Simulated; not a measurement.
# Si2B6Re2, a composed functional: a self-consistent calculation at fixed positions

Program: an electronic-structure code (development build), plane waves with its own PAW datasets. The cell is a known structure type with other elements put in, at an estimated volume. It was generated, and needn't be a real material.

## Input

Lengths are in Å, energies in eV and positions fractional. Keys for the starting density, mixing and convergence are left out.

```yaml
crystal:
  lattice:
    - [4.818521, 0.0, 0.0]
    - [-2.409261, 4.172965, 0.0]
    - [0.0, 0.0, 4.829897]
  atoms:
    - { symbol: Si, position: [0.3333, 0.6667, 0.25] }
    - { symbol: Si, position: [0.6666, 0.3333, 0.75] }
    - { symbol: B, position: [0.774, 0.548, 0.25] }
    - { symbol: B, position: [0.226, 0.774, 0.75] }
    - { symbol: B, position: [0.452, 0.226, 0.25] }
    - { symbol: B, position: [0.226, 0.452, 0.75] }
    - { symbol: B, position: [0.774, 0.226, 0.25] }
    - { symbol: B, position: [0.548, 0.774, 0.75] }
    - { symbol: Re, position: [0.0, 0.0, 0.0] }
    - { symbol: Re, position: [0.0, 0.0, 0.5] }
kpoints:
  mp_grid: { grid: [4, 4, 4], shift: [0.0, 0.0, 0.5] }
magnetization:
  spin_polarized: false
scf:
  occupations: { method: fermi_dirac }
  lower_state_search: "off"
hamiltonian:
  pseudopotentials: { kind: paw }
  xc: { exchange: r2scan, correlation: pbesol }
basis:
  ecutwfc: 500
```

## Result

- Free energy: -24001.9628 eV per cell, -2400.1963 eV per atom (its zero depends on the PAW datasets)
- Energy extrapolated to zero smearing: -24001.8785 eV per cell
- Valence electrons: 56
- k-points at the start of the run: 14
- Spin: not polarised

Electrons near each atom are the smooth valence density's integral over a sphere (radii in Å: Si 1.40, B 1.15, Re 1.40). The spheres may overlap, only waves up to 11 Å⁻¹ are summed, and the values aren't ionic charges.

| Atom | Electrons |
|---|---|
| Si 1 | 3.21 |
| Si 2 | 3.21 |
| B 3 | 3.62 |
| B 4 | 3.62 |
| B 5 | 3.62 |
| B 6 | 3.62 |
| B 7 | 3.62 |
| B 8 | 3.62 |
| Re 9 | 14.41 |
| Re 10 | 14.41 |

Long-wave Fourier components of the smooth valence density, as its integral over the cell times exp(-iG·r), in electrons:

| h k l | d, Å | Re | Im |
|---|---|---|---|
| 0 1 0 | 4.173 | 17.1 | 0.00 |
| 1 0 0 | 4.173 | 17.1 | 0.00 |
| 1 -1 0 | 4.173 | 17.1 | 0.00 |
| 0 1 1 | 3.158 | -3.23 | 0.00 |
| 0 1 -1 | 3.158 | 3.23 | 0.00 |
| 1 0 1 | 3.158 | 3.23 | 0.00 |
| 1 0 -1 | 3.158 | -3.23 | 0.00 |
| 1 -1 1 | 3.158 | -3.23 | 0.00 |
| 1 -1 -1 | 3.158 | 3.23 | 0.00 |
| 0 0 2 | 2.415 | 5.78 | 0.00 |
| 1 1 0 | 2.409 | 13.4 | 0.00 |
| 1 -2 0 | 2.409 | 13.4 | 0.00 |
| 2 -1 0 | 2.409 | 13.4 | 0.00 |
| 0 1 2 | 2.090 | 10.8 | 0.00 |

This state isn't known to be the ground state.
